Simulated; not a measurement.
# O3PbTi, a composed functional: a self-consistent calculation at fixed positions

Program: an electronic-structure code (development build), plane waves with its own PAW datasets. The cell is strained, with displaced atoms. It was generated, and needn't be a real material.

## Input

Lengths are in Å, energies in eV and positions fractional. Keys for the starting density, mixing and convergence are left out.

```yaml
crystal:
  lattice:
    - [3.8563498, 0.02652727, -0.02050028]
    - [0.02652727, 3.86326774, -0.05900157]
    - [-0.02171278, -0.06249128, 4.12122854]
  atoms:
    - { symbol: O, position: [0.5076145, 0.00564382, 0.60388666] }
    - { symbol: O, position: [0.01993349, 0.51262744, 0.59942772] }
    - { symbol: O, position: [0.5071341, 0.51214853, 0.13182578] }
    - { symbol: Pb, position: [0.98565922, 0.00487693, 0.99072764] }
    - { symbol: Ti, position: [0.50080367, 0.51194817, 0.52590674], spin: 1.0 }
kpoints:
  mp_grid: { grid: [3, 3, 3], shift: [0, 0, 0] }
magnetization:
  spin_polarized: true
scf:
  occupations: { method: fermi_dirac, width: 0.0911 }
hamiltonian:
  pseudopotentials: { kind: paw }
  xc:
    exchange: pbe
    correlation: pbe
    exx: { coeff: 0.211, omega: 0.289 }
basis:
  ecutwfc: 420
```

## Result

The hybrid ran on the mesh above. Its free energy and density were then corrected to a 5×5×5 mesh, by adding the change that a PBE run showed between the two meshes.

- Free energy: -16114.0589 eV per cell, -3222.8118 eV per atom (its zero depends on the PAW datasets)
- Valence electrons: 44
- k-points at the start of the run: 14
- Spin: collinear, with every site's spin moment under 0.01 μB

Electrons near each atom are the smooth valence density's integral over a sphere (radii in Å: O 0.95, Pb 1.40, Ti 1.40). The spheres may overlap, only waves up to 11 Å⁻¹ are summed, and the values aren't ionic charges.

| Atom | Electrons |
|---|---|
| O 1 | 5.77 |
| O 2 | 5.78 |
| O 3 | 5.85 |
| Pb 4 | 11.84 |
| Ti 5 | 12.71 |

Long-wave Fourier components of the smooth valence density, as the integral over the cell of the density times exp(-iG·r), in electrons:

| h k l | d, Å | Re | Im |
|---|---|---|---|
| 0 0 1 | 4.120 | -3.96 | 4.31 |
| 0 1 0 | 3.862 | -4.27 | 0.96 |
| 1 0 0 | 3.856 | -4.39 | 0.68 |
| 0 1 -1 | 2.861 | 10.9 | -3.29 |
| 1 0 -1 | 2.830 | 10.4 | -1.38 |
| 1 0 1 | 2.801 | 11.0 | 3.34 |
| 0 1 1 | 2.776 | 10.7 | 1.90 |
| 1 1 0 | 2.747 | 9.20 | 0.57 |
| 1 -1 0 | 2.710 | 8.97 | 1.66 |
| 1 1 -1 | 2.317 | 9.04 | 5.45 |
| 1 -1 1 | 2.279 | 7.84 | -5.65 |
| 1 1 1 | 2.256 | 6.94 | -6.04 |
| 1 -1 -1 | 2.250 | 7.99 | 5.86 |
| 0 0 2 | 2.060 | 10.7 | -10.4 |

This state isn't known to be the ground state. A hybrid can settle in a wrong state on a partly filled d or f shell, so these values are doubtful.
